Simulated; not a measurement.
# Si2Ir2Nd, PBE: a self-consistent calculation at fixed positions

Program: an electronic-structure code (development build), plane waves with its own PAW datasets. The cell matches entry 1539467 of the Crystallography Open Database, at 1.042 times its volume per atom.

## Input

Lengths are in Å, energies in eV and positions fractional. Keys for the starting density, mixing and convergence are left out.

```yaml
crystal:
  lattice:
    - [0.0, 4.134127, 0.0]
    - [4.134127, 0.0, 0.0]
    - [2.067063, 2.067063, -5.117984]
  atoms:
    - { symbol: Si, position: [0.375, 0.375, 0.25] }
    - { symbol: Si, position: [0.625, 0.625, 0.75] }
    - { symbol: Ir, position: [0.75, 0.25, 0.5] }
    - { symbol: Ir, position: [0.25, 0.75, 0.5] }
    - { symbol: Nd, position: [0.0, 0.0, 0.0] }
kpoints:
  mp_grid: { grid: [5, 5, 4], shift: [0.0, 0.0, 0.5] }
magnetization:
  spin_polarized: false
scf:
  occupations: { method: fermi_dirac }
  lower_state_search: "off"
hamiltonian:
  pseudopotentials: { kind: paw }
  xc: pbe
basis:
  ecutwfc: 420
```

## Result

- Free energy: -32476.9080 eV per cell, -6495.3816 eV per atom (its zero depends on the PAW datasets)
- Energy extrapolated to zero smearing: -32476.6141 eV per cell
- Valence electrons: 56
- k-points at the start of the run: 30
- Spin: not polarised

Electrons near each atom are the smooth valence density's integral over a sphere (radii in Å: Si 1.40, Ir 1.40, Nd 1.40). The spheres may overlap, only waves up to 11 Å⁻¹ are summed, and the values aren't ionic charges.

| Atom | Electrons |
|---|---|
| Si 1 | 3.88 |
| Si 2 | 3.88 |
| Ir 3 | 16.17 |
| Ir 4 | 16.17 |
| Nd 5 | 11.52 |

Long-wave Fourier components of the smooth valence density, as its integral over the cell times exp(-iG·r), in electrons:

| h k l | d, Å | Re | Im |
|---|---|---|---|
| 0 0 1 | 5.118 | -17.6 | 0.00 |
| 0 1 1 | 3.833 | 5.90 | 0.00 |
| 1 0 1 | 3.833 | 5.90 | 0.00 |
| 0 1 0 | 3.833 | 5.90 | 0.00 |
| 1 0 0 | 3.833 | 5.90 | 0.00 |
| 1 1 1 | 2.923 | -11.2 | 0.00 |
| 1 -1 0 | 2.923 | -11.2 | 0.00 |
| 0 1 2 | 2.631 | 6.38 | 0.00 |
| 0 1 -1 | 2.631 | 6.38 | 0.00 |
| 1 0 2 | 2.631 | 6.38 | 0.00 |
| 1 0 -1 | 2.631 | 6.38 | 0.00 |
| 0 0 2 | 2.559 | 20.4 | 0.00 |
| 1 1 0 | 2.538 | 21.5 | 0.00 |
| 1 1 2 | 2.538 | 21.5 | 0.00 |

This state isn't known to be the ground state.
